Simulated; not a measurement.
# Ni3ZnN, r2SCAN: a self-consistent calculation at fixed positions

Program: an electronic-structure code (development build), plane waves with its own PAW datasets. The cell is a known structure type with other elements put in, at an estimated volume. It was generated, and needn't be a real material.

## Input

Lengths are in Å, energies in eV and positions fractional. Keys for the starting density, mixing and convergence are left out.

```yaml
crystal:
  lattice:
    - [3.76051297, 0.0, 0.0]
    - [0.0, 3.76051297, 0.0]
    - [0.0, 0.0, 3.76051297]
  atoms:
    - { symbol: Ni, position: [0.0, 0.5, 0.5] }
    - { symbol: Ni, position: [0.5, 0.0, 0.5] }
    - { symbol: Ni, position: [0.5, 0.5, 0.0] }
    - { symbol: Zn, position: [0.0, 0.0, 0.0] }
    - { symbol: "N", position: [0.5, 0.5, 0.5] }
  symmetry: { detect: false, time_reversal: true }
kpoints:
  mp_grid: { grid: [5, 5, 5], shift: [0.0, 0.0, 0.0] }
magnetization:
  spin_polarized: true
scf:
  occupations: { method: fermi_dirac, width: 0.0663 }
  lower_state_search: "off"
hamiltonian:
  pseudopotentials: { kind: paw }
  xc: r2scan
basis:
  ecutwfc: 500
```

## Result

- Free energy: -21247.1993 eV per cell, -4249.4399 eV per atom (its zero depends on the PAW datasets)
- Energy extrapolated to zero smearing: -21247.1803 eV per cell
- Valence electrons: 71
- k-points at the start of the run: 63
- Spin: collinear, with every site's spin moment under 0.01 μB

Electrons near each atom are the smooth valence density's integral over a sphere (radii in Å: Ni 1.38, Zn 1.40, N 1.02). The spheres may overlap, only waves up to 11 Å⁻¹ are summed, and the values aren't ionic charges.

| Atom | Electrons |
|---|---|
| Ni 1 | 18.30 |
| Ni 2 | 18.30 |
| Ni 3 | 18.30 |
| Zn 4 | 11.42 |
| N 5 | 5.24 |

Long-wave Fourier components of the smooth valence density, as its integral over the cell times exp(-iG·r), in electrons:

| h k l | d, Å | Re | Im |
|---|---|---|---|
| 0 0 1 | 3.760 | -9.31 | 0.00 |
| 0 1 0 | 3.760 | -9.31 | 0.00 |
| 1 0 0 | 3.760 | -9.31 | 0.00 |
| 0 1 1 | 2.659 | -2.01 | 0.00 |
| 0 1 -1 | 2.659 | -2.01 | 0.00 |
| 1 0 1 | 2.659 | -2.01 | 0.00 |
| 1 0 -1 | 2.659 | -2.01 | 0.00 |
| 1 1 0 | 2.659 | -2.01 | 0.00 |
| 1 -1 0 | 2.659 | -2.01 | 0.00 |
| 1 1 1 | 2.171 | 38.0 | 0.00 |
| 1 1 -1 | 2.171 | 38.0 | 0.00 |
| 1 -1 1 | 2.171 | 38.0 | 0.00 |
| 1 -1 -1 | 2.171 | 38.0 | 0.00 |
| 0 0 2 | 1.880 | 37.8 | 0.00 |

This state isn't known to be the ground state.
